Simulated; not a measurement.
# Eu4Ga4Sn4, PBE: a self-consistent calculation at fixed positions

Program: an electronic-structure code (development build), plane waves with its own PAW datasets. The cell is strained, with displaced atoms. It was generated, and needn't be a real material.

## Input

Lengths are in Å, energies in eV and positions fractional. Keys for the starting density, mixing and convergence are left out.

```yaml
crystal:
  lattice:
    - [4.494063, 0.003982, -0.009742]
    - [-2.243583, 3.874806, -3.8e-05]
    - [-0.038903, -0.022637, 17.923215]
  atoms:
    - { symbol: Eu, position: [0.025628, 0.991119, 0.994489] }
    - { symbol: Eu, position: [0.036158, 0.034093, 0.507976] }
    - { symbol: Eu, position: [0.04074, 0.061475, 0.246857] }
    - { symbol: Eu, position: [0.030938, 0.031233, 0.753276] }
    - { symbol: Ga, position: [0.690373, 0.312175, 0.160171] }
    - { symbol: Ga, position: [0.26275, 0.638499, 0.668281] }
    - { symbol: Ga, position: [0.697119, 0.328592, 0.330726] }
    - { symbol: Ga, position: [0.337176, 0.640474, 0.851473] }
    - { symbol: Sn, position: [0.301882, 0.717363, 0.12671] }
    - { symbol: Sn, position: [0.639372, 0.301329, 0.616856] }
    - { symbol: Sn, position: [0.357154, 0.659523, 0.382206] }
    - { symbol: Sn, position: [0.668165, 0.310548, 0.876756] }
kpoints:
  mp_grid: { grid: [5, 5, 1], shift: [0.0, 0.0, 0.5] }
magnetization:
  spin_polarized: false
scf:
  occupations: { method: fermi_dirac }
  lower_state_search: "off"
hamiltonian:
  pseudopotentials: { kind: paw }
  xc: pbe
basis:
  ecutwfc: 420
```

## Result

- Free energy: -74273.7185 eV per cell, -6189.4765 eV per atom (its zero depends on the PAW datasets)
- Energy extrapolated to zero smearing: -74271.9699 eV per cell
- Valence electrons: 176
- k-points at the start of the run: 13
- Spin: not polarised

Electrons near each atom are the smooth valence density's integral over a sphere (radii in Å: Eu 1.40, Ga 1.40, Sn 1.40). The spheres may overlap, only waves up to 11 Å⁻¹ are summed, and the values aren't ionic charges.

| Atom | Electrons |
|---|---|
| Eu 1 | 14.68 |
| Eu 2 | 14.71 |
| Eu 3 | 14.84 |
| Eu 4 | 14.81 |
| Ga 5 | 12.28 |
| Ga 6 | 12.12 |
| Ga 7 | 12.11 |
| Ga 8 | 12.16 |
| Sn 9 | 12.49 |
| Sn 10 | 12.39 |
| Sn 11 | 12.32 |
| Sn 12 | 12.44 |

Long-wave Fourier components of the smooth valence density, as its integral over the cell times exp(-iG·r), in electrons:

| h k l | d, Å | Re | Im |
|---|---|---|---|
| 0 0 1 | 17.923 | 1.74 | 0.57 |
| 0 0 2 | 8.961 | -19.5 | 0.12 |
| 0 0 3 | 5.974 | -3.50 | 7.02 |
| 0 0 4 | 4.481 | -17.6 | 2.09 |
| 1 0 0 | 3.891 | 11.8 | -10.5 |
| 1 -1 0 | 3.885 | -1.92 | -0.58 |
| 0 1 0 | 3.877 | 9.15 | -11.9 |
| 1 0 -1 | 3.807 | -8.06 | -0.49 |
| 1 -1 -1 | 3.799 | 1.30 | -7.64 |
| 1 0 1 | 3.799 | 10.1 | 1.51 |
| 1 -1 1 | 3.795 | -7.21 | 1.88 |
| 0 1 -1 | 3.791 | 8.53 | 5.67 |
| 0 1 1 | 3.787 | -3.45 | 2.66 |
| 0 0 5 | 3.585 | -3.17 | 5.01 |

This state isn't known to be the ground state.
